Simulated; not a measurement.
# TiSr3S, PBE: a self-consistent calculation at fixed positions

Program: an electronic-structure code (development build), plane waves with its own PAW datasets. The cell is a known structure type with other elements put in, at an estimated volume. It was generated, and needn't be a real material.

## Input

Lengths are in Å, energies in eV and positions fractional. Keys for the starting density, mixing and convergence are left out.

```yaml
crystal:
  lattice:
    - [5.1509928, 0.0, 0.0]
    - [0.0, 5.1509928, 0.0]
    - [0.0, 0.0, 5.1509928]
  atoms:
    - { symbol: Ti, position: [0.5, 0.5, 0.5] }
    - { symbol: Sr, position: [0.5, 0.0, 0.0] }
    - { symbol: Sr, position: [0.0, 0.5, 0.0] }
    - { symbol: Sr, position: [0.0, 0.0, 0.5] }
    - { symbol: S, position: [0.0, 0.0, 0.0] }
kpoints:
  mp_grid: { grid: [4, 4, 4], shift: [0.0, 0.0, 0.0] }
magnetization:
  spin_polarized: false
scf:
  occupations: { method: fermi_dirac }
  lower_state_search: "off"
hamiltonian:
  pseudopotentials: { kind: paw }
  xc: pbe
basis:
  ecutwfc: 420
```

## Result

- Free energy: -14033.1374 eV per cell, -2806.6275 eV per atom (its zero depends on the PAW datasets)
- Energy extrapolated to zero smearing: -14032.9642 eV per cell
- Valence electrons: 48
- k-points at the start of the run: 10
- Spin: not polarised

Electrons near each atom are the smooth valence density's integral over a sphere (radii in Å: Ti 1.40, Sr 1.40, S 1.32). The spheres may overlap, only waves up to 11 Å⁻¹ are summed, and the values aren't ionic charges.

| Atom | Electrons |
|---|---|
| Ti 1 | 10.50 |
| Sr 2 | 8.28 |
| Sr 3 | 8.28 |
| Sr 4 | 8.28 |
| S 5 | 5.83 |

Long-wave Fourier components of the smooth valence density, as its integral over the cell times exp(-iG·r), in electrons:

| h k l | d, Å | Re | Im |
|---|---|---|---|
| 0 0 1 | 5.151 | 2.13 | 0.00 |
| 0 1 0 | 5.151 | 2.13 | 0.00 |
| 1 0 0 | 5.151 | 2.13 | 0.00 |
| 0 1 1 | 3.642 | 6.15 | 0.00 |
| 0 1 -1 | 3.642 | 6.15 | 0.00 |
| 1 0 1 | 3.642 | 6.15 | 0.00 |
| 1 0 -1 | 3.642 | 6.15 | 0.00 |
| 1 1 0 | 3.642 | 6.15 | 0.00 |
| 1 -1 0 | 3.642 | 6.15 | 0.00 |
| 1 1 1 | 2.974 | -18.1 | 0.00 |
| 1 1 -1 | 2.974 | -18.1 | 0.00 |
| 1 -1 1 | 2.974 | -18.1 | 0.00 |
| 1 -1 -1 | 2.974 | -18.1 | 0.00 |
| 0 0 2 | 2.575 | 20.0 | 0.00 |

This state isn't known to be the ground state.
